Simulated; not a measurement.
# NbC, PBE: a self-consistent calculation at fixed positions

Program: an electronic-structure code (development build), plane waves with its own PAW datasets. The cell matches entry 9008682 of the Crystallography Open Database, at 1.008 times its volume per atom.

## Input

Lengths are in Å, energies in eV and positions fractional. Keys for the starting density, mixing and convergence are left out.

```yaml
crystal:
  lattice:
    - [0.0, 2.24018431, 2.24018431]
    - [2.24018431, 0.0, 2.24018431]
    - [2.24018431, 2.24018431, 0.0]
  atoms:
    - { symbol: Nb, position: [0.0, 0.0, 0.0] }
    - { symbol: C, position: [0.5, 0.5, 0.5] }
kpoints:
  mp_grid: { grid: [7, 7, 7], shift: [0.0, 0.0, 0.0] }
magnetization:
  spin_polarized: false
scf:
  occupations: { method: fermi_dirac }
  lower_state_search: "off"
hamiltonian:
  pseudopotentials: { kind: paw }
  xc: pbe
basis:
  ecutwfc: 420
```

## Result

- Free energy: -4804.3258 eV per cell, -2402.1629 eV per atom (its zero depends on the PAW datasets)
- Energy extrapolated to zero smearing: -4804.3142 eV per cell
- Valence electrons: 17
- k-points at the start of the run: 20
- Spin: not polarised

Electrons near each atom are the smooth valence density's integral over a sphere (radii in Å: Nb 1.40, C 1.06). The spheres may overlap, only waves up to 11 Å⁻¹ are summed, and the values aren't ionic charges.

| Atom | Electrons |
|---|---|
| Nb 1 | 11.68 |
| C 2 | 3.99 |

Long-wave Fourier components of the smooth valence density, as its integral over the cell times exp(-iG·r), in electrons:

| h k l | d, Å | Re | Im |
|---|---|---|---|
| 0 0 1 | 2.587 | 3.62 | 0.00 |
| 0 1 0 | 2.587 | 3.62 | 0.00 |
| 1 0 0 | 2.587 | 3.62 | 0.00 |
| 1 1 1 | 2.587 | 3.62 | 0.00 |
| 0 1 1 | 2.240 | 6.10 | 0.00 |
| 1 0 1 | 2.240 | 6.10 | 0.00 |
| 1 1 0 | 2.240 | 6.10 | 0.00 |
| 0 1 -1 | 1.584 | 2.69 | 0.00 |
| 1 0 -1 | 1.584 | 2.69 | 0.00 |
| 1 1 2 | 1.584 | 2.69 | 0.00 |
| 1 -1 0 | 1.584 | 2.69 | 0.00 |
| 1 2 1 | 1.584 | 2.69 | 0.00 |
| 2 1 1 | 1.584 | 2.69 | 0.00 |
| 0 1 2 | 1.351 | 0.98 | 0.00 |

This state isn't known to be the ground state.
